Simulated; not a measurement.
# O6Pb2Ti2, a composed functional +U: a self-consistent calculation at fixed positions

Program: an electronic-structure code (development build), plane waves with its own PAW datasets. The cell matches entry 1521255 of the Crystallography Open Database, at 1.000 times its volume per atom.

## Input

Lengths are in Å, energies in eV and positions fractional. Keys for the starting density, mixing and convergence are left out.

```yaml
crystal:
  lattice:
    - [3.9039, 3.9039, 0.0]
    - [3.9039, -3.9039, 0.0]
    - [0.0, 0.0, 4.1348]
  atoms:
    - { symbol: O, position: [0.25, 0.25, 0.613], spin: 0.0 }
    - { symbol: O, position: [0.75, 0.75, 0.613], spin: 0.0 }
    - { symbol: O, position: [0.25, 0.75, 0.613], spin: 0.0 }
    - { symbol: O, position: [0.75, 0.25, 0.613], spin: 0.0 }
    - { symbol: O, position: [0.0, 0.5, 0.1339], spin: 0.0 }
    - { symbol: O, position: [0.5, 0.0, 0.1339], spin: 0.0 }
    - { symbol: Pb, position: [0.0, 0.0, 0.0], spin: 0.0 }
    - { symbol: Pb, position: [0.5, 0.5, 0.0], spin: 0.0 }
    - { symbol: Ti, position: [0.0, 0.5, 0.5281], spin: 1.0 }
    - { symbol: Ti, position: [0.5, 0.0, 0.5281], spin: 1.0 }
kpoints:
  mp_grid: { grid: [3, 3, 4], shift: [0.0, 0.0, 0.0] }
magnetization:
  spin_polarized: true
scf:
  occupations: { method: cold, width: 0.1583 }
hamiltonian:
  pseudopotentials: { kind: paw }
  xc: { exchange: r2scan, correlation: pbe }
  hubbard:
    projectors: all-electron-ortho-atomic
    sites: [{ species: Ti, l: d, u_eff: 4.62 }]
basis:
  ecutwfc: 500
```

## Result

- Free energy: -32260.0601 eV per cell, -3226.0060 eV per atom (its zero depends on the PAW datasets)
- Energy extrapolated to zero smearing: -32260.0601 eV per cell
- Valence electrons: 88
- k-points at the start of the run: 9
- Spin: collinear, with every site's spin moment under 0.01 μB

Electrons near each atom are the smooth valence density's integral over a sphere (radii in Å: O 0.95, Pb 1.40, Ti 1.40). The spheres may overlap, only waves up to 11 Å⁻¹ are summed, and the values aren't ionic charges.

| Atom | Electrons |
|---|---|
| O 1 | 5.79 |
| O 2 | 5.79 |
| O 3 | 5.79 |
| O 4 | 5.79 |
| O 5 | 5.88 |
| O 6 | 5.88 |
| Pb 7 | 11.81 |
| Pb 8 | 11.81 |
| Ti 9 | 12.37 |
| Ti 10 | 12.37 |

Long-wave Fourier components of the smooth valence density, as its integral over the cell times exp(-iG·r), in electrons:

| h k l | d, Å | Re | Im |
|---|---|---|---|
| 0 0 1 | 4.135 | -6.89 | 8.81 |
| 1 1 0 | 3.904 | -8.53 | 0.00 |
| 1 -1 0 | 3.904 | -8.53 | 0.00 |
| 1 1 1 | 2.839 | 21.6 | 4.13 |
| 1 1 -1 | 2.839 | 21.6 | -4.13 |
| 1 -1 1 | 2.839 | 21.6 | 4.13 |
| 1 -1 -1 | 2.839 | 21.6 | -4.13 |
| 0 2 0 | 2.760 | 18.3 | 0.00 |
| 2 0 0 | 2.760 | 18.3 | 0.00 |
| 0 2 1 | 2.296 | 15.7 | -13.1 |
| 0 2 -1 | 2.296 | 15.7 | 13.1 |
| 2 0 1 | 2.296 | 15.7 | -13.1 |
| 2 0 -1 | 2.296 | 15.7 | 13.1 |
| 0 0 2 | 2.067 | 19.5 | -22.6 |

This state isn't known to be the ground state.
